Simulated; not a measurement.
# Ba2V2Li4, a composed functional: a self-consistent calculation at fixed positions

Program: an electronic-structure code (development build), plane waves with its own PAW datasets. The cell is a known structure type with other elements put in, at an estimated volume. It was generated, and needn't be a real material.

## Input

Lengths are in Å, energies in eV and positions fractional. Keys for the starting density, mixing and convergence are left out.

```yaml
crystal:
  lattice:
    - [3.996123, 0.0, 0.0]
    - [0.0, 4.496787, 0.0]
    - [0.0, 0.0, 8.85673]
  atoms:
    - { symbol: Ba, position: [0.25, 0.75, 0.32245] }
    - { symbol: Ba, position: [0.75, 0.25, 0.67755] }
    - { symbol: V, position: [0.75, 0.25, 0.0906] }
    - { symbol: V, position: [0.25, 0.75, 0.9094] }
    - { symbol: Li, position: [0.75, 0.75, 0.0557] }
    - { symbol: Li, position: [0.25, 0.25, 0.9443] }
    - { symbol: Li, position: [0.75, 0.25, 0.3473] }
    - { symbol: Li, position: [0.25, 0.75, 0.6527] }
kpoints:
  mp_grid: { grid: [5, 4, 2], shift: [0.0, 0.0, 0.5] }
magnetization:
  spin_polarized: false
scf:
  occupations: { method: fermi_dirac, width: 0.0656 }
  lower_state_search: "off"
hamiltonian:
  pseudopotentials: { kind: paw }
  xc: { exchange: rpbe, correlation: pbe }
basis:
  ecutwfc: 420
```

## Result

- Free energy: -18562.9077 eV per cell, -2320.3635 eV per atom (its zero depends on the PAW datasets)
- Energy extrapolated to zero smearing: -18562.8053 eV per cell
- Valence electrons: 58
- k-points at the start of the run: 9
- Spin: not polarised

Electrons near each atom are the smooth valence density's integral over a sphere (radii in Å: Ba 1.40, V 1.40, Li 1.40). The spheres may overlap, only waves up to 11 Å⁻¹ are summed, and the values aren't ionic charges.

| Atom | Electrons |
|---|---|
| Ba 1 | 7.49 |
| Ba 2 | 7.49 |
| V 3 | 11.95 |
| V 4 | 11.95 |
| Li 5 | 3.44 |
| Li 6 | 3.44 |
| Li 7 | 2.95 |
| Li 8 | 2.95 |

Long-wave Fourier components of the smooth valence density, as its integral over the cell times exp(-iG·r), in electrons:

| h k l | d, Å | Re | Im |
|---|---|---|---|
| 0 0 1 | 8.857 | 15.2 | 0.00 |
| 0 0 2 | 4.428 | 3.37 | 0.00 |
| 0 1 1 | 4.010 | -3.31 | 0.00 |
| 0 1 -1 | 4.010 | 3.31 | 0.00 |
| 1 0 1 | 3.643 | 6.57 | 0.00 |
| 1 0 -1 | 3.643 | -6.57 | 0.00 |
| 0 1 2 | 3.155 | -15.5 | 0.00 |
| 0 1 -2 | 3.155 | 15.5 | 0.00 |
| 1 1 0 | 2.987 | 23.1 | 0.00 |
| 1 -1 0 | 2.987 | -23.1 | 0.00 |
| 1 0 2 | 2.967 | 19.2 | 0.00 |
| 1 0 -2 | 2.967 | -19.2 | 0.00 |
| 0 0 3 | 2.952 | 9.70 | 0.00 |
| 1 1 1 | 2.830 | 5.34 | 0.00 |

This state isn't known to be the ground state.
